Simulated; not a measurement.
# Sc2Ni, PBE: a self-consistent calculation at fixed positions

Program: an electronic-structure code (development build), plane waves with its own PAW datasets. The cell is disordered. It was generated, and needn't be a real material.

## Input

Lengths are in Å, energies in eV and positions fractional. Keys for the starting density, mixing and convergence are left out.

```yaml
crystal:
  lattice:
    - [3.779886, -0.472898, -0.541974]
    - [0.15643, 3.410382, 0.205821]
    - [-0.057143, 0.342779, 4.151657]
  atoms:
    - { symbol: Sc, position: [0.708579, 0.190321, 0.892088] }
    - { symbol: Sc, position: [0.300362, 0.585996, 0.194079] }
    - { symbol: Ni, position: [0.88305, 0.790599, 0.510434] }
kpoints:
  mp_grid: { grid: [5, 5, 5], shift: [0.5, 0.5, 0.5] }
magnetization:
  spin_polarized: false
scf:
  occupations: { method: fermi_dirac }
  lower_state_search: "off"
hamiltonian:
  pseudopotentials: { kind: paw }
  xc: pbe
basis:
  ecutwfc: 420
```

## Result

- Free energy: -10110.9159 eV per cell, -3370.3053 eV per atom (its zero depends on the PAW datasets)
- Energy extrapolated to zero smearing: -10110.8666 eV per cell
- Valence electrons: 40
- k-points at the start of the run: 63
- Spin: not polarised

Electrons near each atom are the smooth valence density's integral over a sphere (radii in Å: Sc 1.40, Ni 1.38). The spheres may overlap, only waves up to 11 Å⁻¹ are summed, and the values aren't ionic charges.

| Atom | Electrons |
|---|---|
| Sc 1 | 9.79 |
| Sc 2 | 9.81 |
| Ni 3 | 17.72 |

Long-wave Fourier components of the smooth valence density, as the integral over the cell of the density times exp(-iG·r), in electrons:

| h k l | d, Å | Re | Im |
|---|---|---|---|
| 0 0 1 | 4.075 | -6.49 | -1.46 |
| 1 0 0 | 3.788 | 6.89 | 10.2 |
| 0 1 0 | 3.379 | 0.24 | 11.1 |
| 1 0 -1 | 3.015 | -1.91 | -7.96 |
| 0 1 1 | 2.784 | 2.19 | -9.57 |
| 1 -1 0 | 2.606 | 3.80 | -0.87 |
| 1 0 1 | 2.583 | -19.7 | -4.67 |
| 0 1 -1 | 2.450 | -7.90 | -20.1 |
| 1 1 0 | 2.444 | 2.48 | 17.1 |
| 1 -1 -1 | 2.435 | -19.2 | 10.3 |
| 1 1 -1 | 2.101 | 8.41 | -5.30 |
| 1 1 1 | 2.091 | 9.28 | -7.70 |
| 0 0 2 | 2.038 | 8.04 | 0.04 |
| 1 -1 1 | 2.015 | -8.36 | 6.29 |

This state isn't known to be the ground state. Spin polarisation was switched off, and a magnetic state may lie much lower.
